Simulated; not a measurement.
# Re3S4Cs2, PBE: a self-consistent calculation at fixed positions

Program: an electronic-structure code (development build), plane waves with its own PAW datasets. The cell is a known structure type with other elements put in, at an estimated volume. It was generated, and needn't be a real material.

## Input

Lengths are in Å, energies in eV and positions fractional. Keys for the starting density, mixing and convergence are left out.

```yaml
crystal:
  lattice:
    - [-5.383409, 0.0, 3.167586]
    - [5.383409, 0.0, 3.167586]
    - [0.0, 6.741654, 3.167586]
  atoms:
    - { symbol: Re, position: [0.0, 0.0, 0.0] }
    - { symbol: S, position: [0.719, 0.049, 0.232] }
    - { symbol: S, position: [0.281, 0.951, 0.768] }
    - { symbol: S, position: [0.951, 0.281, 0.768] }
    - { symbol: S, position: [0.049, 0.719, 0.232] }
    - { symbol: Re, position: [0.0, 0.5, 0.0] }
    - { symbol: Re, position: [0.5, 0.0, 0.0] }
    - { symbol: Cs, position: [0.658, 0.658, 0.684] }
    - { symbol: Cs, position: [0.342, 0.342, 0.316] }
kpoints:
  mp_grid: { grid: [4, 4, 3], shift: [0.5, 0.5, 0.0] }
magnetization:
  spin_polarized: false
scf:
  occupations: { method: fermi_dirac }
  lower_state_search: "off"
hamiltonian:
  pseudopotentials: { kind: paw }
  xc: pbe
total_charge: 1
basis:
  ecutwfc: 420
```

## Result

- Free energy: -47563.9917 eV per cell, -5284.8880 eV per atom (its zero depends on the PAW datasets)
- Energy extrapolated to zero smearing: -47563.7385 eV per cell
- Valence electrons: 86
- k-points at the start of the run: 16
- Spin: not polarised

Electrons near each atom are the smooth valence density's integral over a sphere (radii in Å: Re 1.40, S 1.32, Cs 1.40). The spheres may overlap, only waves up to 11 Å⁻¹ are summed, and the values aren't ionic charges.

| Atom | Electrons |
|---|---|
| Re 1 | 13.62 |
| S 2 | 5.51 |
| S 3 | 5.51 |
| S 4 | 5.51 |
| S 5 | 5.51 |
| Re 6 | 13.52 |
| Re 7 | 13.52 |
| Cs 8 | 6.68 |
| Cs 9 | 6.68 |

Long-wave Fourier components of the smooth valence density, as its integral over the cell times exp(-iG·r), in electrons:

| h k l | d, Å | Re | Im |
|---|---|---|---|
| 0 0 1 | 6.742 | 36.0 | 0.00 |
| 1 -1 0 | 5.383 | -8.78 | 0.00 |
| 0 1 0 | 5.061 | 12.2 | 0.00 |
| 0 1 1 | 5.061 | 12.2 | 0.00 |
| 1 0 0 | 5.061 | 12.2 | 0.00 |
| 1 0 1 | 5.061 | 12.2 | 0.00 |
| 1 -1 1 | 4.207 | -15.5 | 0.00 |
| 1 -1 -1 | 4.207 | -15.5 | 0.00 |
| 0 1 2 | 3.470 | 13.2 | 0.00 |
| 0 1 -1 | 3.470 | 13.2 | 0.00 |
| 1 0 2 | 3.470 | 13.2 | 0.00 |
| 1 0 -1 | 3.470 | 13.2 | 0.00 |
| 0 0 2 | 3.371 | 10.5 | 0.00 |
| 1 1 1 | 3.168 | 9.25 | 0.00 |

This state isn't known to be the ground state.
